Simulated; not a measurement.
# N6Ca6B2, PBE: a self-consistent calculation at fixed positions

Program: an electronic-structure code (development build), plane waves with its own PAW datasets. The cell is a slab in vacuum. It was generated, and needn't be a real material.

## Input

Lengths are in Å, energies in eV and positions fractional. Keys for the starting density, mixing and convergence are left out.

```yaml
crystal:
  lattice:
    - [3.622947, 0.0, 0.0]
    - [0.027764, -3.618427, 0.0]
    - [0.0, 0.0, 28.267948]
  atoms:
    - { symbol: "N", position: [0.993925, 0.000111, 0.140288] }
    - { symbol: "N", position: [0.991227, 0.062444, 0.435897] }
    - { symbol: "N", position: [0.03318, 0.034595, 0.236915] }
    - { symbol: "N", position: [0.994328, 0.022997, 0.534127] }
    - { symbol: Ca, position: [0.465128, 0.504288, 0.123534] }
    - { symbol: Ca, position: [0.504836, 0.490901, 0.415821] }
    - { symbol: Ca, position: [0.468379, 0.49365, 0.254983] }
    - { symbol: Ca, position: [0.494312, 0.535175, 0.55244] }
    - { symbol: "N", position: [0.484349, 0.502362, 0.043402] }
    - { symbol: "N", position: [0.5113, 0.495647, 0.339705] }
    - { symbol: Ca, position: [0.990816, 0.023331, 0.042013] }
    - { symbol: Ca, position: [0.003473, 0.994759, 0.334278] }
    - { symbol: B, position: [0.984316, 0.009547, 0.193792] }
    - { symbol: B, position: [0.018203, 0.041709, 0.489176] }
kpoints:
  mp_grid: { grid: [5, 5, 1], shift: [0.0, 0.5, 0.0] }
magnetization:
  spin_polarized: false
scf:
  occupations: { method: fermi_dirac }
  lower_state_search: "off"
hamiltonian:
  pseudopotentials: { kind: paw }
  xc: pbe
basis:
  ecutwfc: 420
```

## Result

- Free energy: -13527.9960 eV per cell, -966.2854 eV per atom (its zero depends on the PAW datasets)
- Energy extrapolated to zero smearing: -13527.9488 eV per cell
- Valence electrons: 96
- k-points at the start of the run: 13
- Spin: not polarised

Electrons near each atom are the smooth valence density's integral over a sphere (radii in Å: N 1.02, Ca 1.40, B 1.15). The spheres may overlap, only waves up to 11 Å⁻¹ are summed, and the values aren't ionic charges.

| Atom | Electrons |
|---|---|
| N 1 | 4.86 |
| N 2 | 4.86 |
| N 3 | 5.24 |
| N 4 | 5.15 |
| Ca 5 | 8.62 |
| Ca 6 | 8.69 |
| Ca 7 | 8.57 |
| Ca 8 | 8.37 |
| N 9 | 4.61 |
| N 10 | 4.75 |
| Ca 11 | 8.47 |
| Ca 12 | 8.53 |
| B 13 | 4.32 |
| B 14 | 4.14 |

Long-wave Fourier components of the smooth valence density, as its integral over the cell times exp(-iG·r), in electrons:

| h k l | d, Å | Re | Im |
|---|---|---|---|
| 0 0 1 | 28.268 | -12.2 | -48.0 |
| 0 0 2 | 14.134 | 11.4 | -6.63 |
| 0 0 3 | 9.423 | -2.46 | -8.65 |
| 0 0 4 | 7.067 | 2.25 | -17.8 |
| 0 0 5 | 5.654 | -1.70 | 0.53 |
| 0 0 6 | 4.711 | -7.25 | -12.2 |
| 0 0 7 | 4.038 | 9.38 | 5.81 |
| 1 0 0 | 3.623 | -1.63 | -2.97 |
| 0 1 0 | 3.618 | -2.23 | -3.37 |
| 1 0 1 | 3.593 | 0.15 | -1.16 |
| 1 0 -1 | 3.593 | 5.17 | -1.06 |
| 0 1 1 | 3.589 | 0.31 | 0.92 |
| 0 1 -1 | 3.589 | 5.10 | 0.17 |
| 0 0 8 | 3.534 | -4.17 | -12.3 |

This state isn't known to be the ground state.
